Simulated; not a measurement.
# Te2Ti, PBE: a self-consistent calculation at fixed positions

Program: an electronic-structure code (development build), plane waves with its own PAW datasets. The cell is a crystal's, with a point defect. It was generated, and needn't be a real material.

## Input

Lengths are in Å, energies in eV and positions fractional. Keys for the starting density, mixing and convergence are left out.

```yaml
crystal:
  lattice:
    - [3.701382, 0.028841, 0.008283]
    - [-1.825714, 3.214233, -0.018637]
    - [0.014356, -0.029012, 6.451779]
  atoms:
    - { symbol: Te, position: [0.002513, 0.037743, 0.989207] }
    - { symbol: Ti, position: [0.262134, 0.613582, 0.264663] }
    - { symbol: Te, position: [0.686219, 0.301501, 0.770032] }
kpoints:
  mp_grid: { grid: [6, 6, 3], shift: [0.5, 0.5, 0.5] }
magnetization:
  spin_polarized: false
scf:
  occupations: { method: fermi_dirac }
  lower_state_search: "off"
hamiltonian:
  pseudopotentials: { kind: paw }
  xc: pbe
basis:
  ecutwfc: 420
```

## Result

- Free energy: -16454.4839 eV per cell, -5484.8280 eV per atom (its zero depends on the PAW datasets)
- Energy extrapolated to zero smearing: -16454.4217 eV per cell
- Valence electrons: 44
- k-points at the start of the run: 54
- Spin: not polarised

Electrons near each atom are the smooth valence density's integral over a sphere (radii in Å: Te 1.40, Ti 1.40). The spheres may overlap, only waves up to 11 Å⁻¹ are summed, and the values aren't ionic charges.

| Atom | Electrons |
|---|---|
| Te 1 | 14.66 |
| Ti 2 | 10.66 |
| Te 3 | 14.47 |

Long-wave Fourier components of the smooth valence density, as its integral over the cell times exp(-iG·r), in electrons:

| h k l | d, Å | Re | Im |
|---|---|---|---|
| 0 0 1 | 6.452 | 14.7 | 4.29 |
| 1 0 0 | 3.233 | 5.48 | 1.37 |
| 0 1 0 | 3.228 | 0.72 | -6.82 |
| 0 0 2 | 3.226 | -7.35 | 4.98 |
| 1 -1 0 | 3.190 | -2.33 | 1.74 |
| 0 1 -1 | 2.897 | -4.38 | -6.66 |
| 1 0 -1 | 2.891 | 23.9 | 3.81 |
| 1 0 1 | 2.889 | -6.62 | -0.91 |
| 0 1 1 | 2.877 | 21.9 | -0.55 |
| 1 -1 1 | 2.869 | 19.7 | -1.20 |
| 1 -1 -1 | 2.850 | -3.11 | 2.78 |
| 0 1 -2 | 2.292 | 12.0 | 1.57 |
| 1 0 -2 | 2.284 | 10.9 | -1.02 |
| 1 0 2 | 2.283 | 9.46 | -0.69 |

This state isn't known to be the ground state.
